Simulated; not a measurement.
# Sc4Pb2Zn10, a composed functional: a self-consistent calculation at fixed positions

Program: an electronic-structure code (development build), plane waves with its own PAW datasets. The cell is a known structure type with other elements put in, then strained and with its atoms displaced. It was generated, and needn't be a real material.

## Input

Lengths are in Å, energies in eV and positions fractional. Keys for the starting density, mixing and convergence are left out.

```yaml
crystal:
  lattice:
    - [4.172172, -0.047507, -0.124332]
    - [2.174595, -7.576177, -0.257175]
    - [0.254146, -0.213956, -8.539207]
  atoms:
    - { symbol: Sc, position: [0.790993, 0.397417, 0.759512] }
    - { symbol: Sc, position: [0.200909, 0.610275, 0.251068] }
    - { symbol: Sc, position: [0.992621, 0.008096, 0.008202] }
    - { symbol: Sc, position: [0.986847, 0.998825, 0.514964] }
    - { symbol: Pb, position: [0.446026, 0.095017, 0.759407] }
    - { symbol: Pb, position: [0.537957, 0.88224, 0.258601] }
    - { symbol: Zn, position: [0.194108, 0.620385, 0.874988] }
    - { symbol: Zn, position: [0.827123, 0.365988, 0.397201] }
    - { symbol: Zn, position: [0.817009, 0.351917, 0.112075] }
    - { symbol: Zn, position: [0.173179, 0.619476, 0.607514] }
    - { symbol: Zn, position: [0.332975, 0.315482, 0.000969] }
    - { symbol: Zn, position: [0.623181, 0.687588, 0.480511] }
    - { symbol: Zn, position: [0.662643, 0.709591, 0.019469] }
    - { symbol: Zn, position: [0.331475, 0.315782, 0.514804] }
    - { symbol: Zn, position: [0.59629, 0.808968, 0.757923] }
    - { symbol: Zn, position: [0.399352, 0.223408, 0.233666] }
kpoints:
  mp_grid: { grid: [5, 3, 2], shift: [0.0, 0.0, 0.5] }
magnetization:
  spin_polarized: false
scf:
  occupations: { method: fermi_dirac }
  lower_state_search: "off"
hamiltonian:
  pseudopotentials: { kind: paw }
  xc: { exchange: { slater: 0.43, b88: 0.57 }, correlation: pbe }
basis:
  ecutwfc: 420
```

## Result

- Free energy: -64743.3405 eV per cell, -4046.4588 eV per atom (its zero depends on the PAW datasets)
- Energy extrapolated to zero smearing: -64743.2326 eV per cell
- Valence electrons: 192
- k-points at the start of the run: 15
- Spin: not polarised

Electrons near each atom are the smooth valence density's integral over a sphere (radii in Å: Sc 1.40, Pb 1.40, Zn 1.40). The spheres may overlap, only waves up to 11 Å⁻¹ are summed, and the values aren't ionic charges.

| Atom | Electrons |
|---|---|
| Sc 1 | 9.53 |
| Sc 2 | 9.57 |
| Sc 3 | 9.49 |
| Sc 4 | 9.43 |
| Pb 5 | 12.57 |
| Pb 6 | 12.50 |
| Zn 7 | 11.58 |
| Zn 8 | 11.61 |
| Zn 9 | 11.71 |
| Zn 10 | 11.66 |
| Zn 11 | 11.93 |
| Zn 12 | 11.77 |
| Zn 13 | 11.61 |
| Zn 14 | 11.67 |
| Zn 15 | 11.88 |
| Zn 16 | 11.83 |

Long-wave Fourier components of the smooth valence density, as its integral over the cell times exp(-iG·r), in electrons:

| h k l | d, Å | Re | Im |
|---|---|---|---|
| 0 0 1 | 8.520 | 1.17 | -0.39 |
| 0 1 0 | 7.544 | -17.0 | -0.61 |
| 0 1 1 | 5.793 | -8.79 | -0.83 |
| 0 1 -1 | 5.513 | 14.7 | -4.22 |
| 0 0 2 | 4.260 | 5.72 | -2.00 |
| 1 1 0 | 4.037 | -18.8 | 0.11 |
| 1 0 0 | 3.994 | -19.5 | -2.13 |
| 0 1 2 | 3.791 | -15.2 | -4.42 |
| 0 2 0 | 3.772 | -23.7 | 5.25 |
| 1 1 1 | 3.752 | -8.59 | -0.16 |
| 1 0 1 | 3.678 | 3.53 | 2.14 |
| 0 1 -2 | 3.633 | -5.34 | -1.40 |
| 1 0 -1 | 3.558 | -5.53 | 0.27 |
| 1 1 -1 | 3.553 | 3.78 | 2.99 |

This state isn't known to be the ground state.
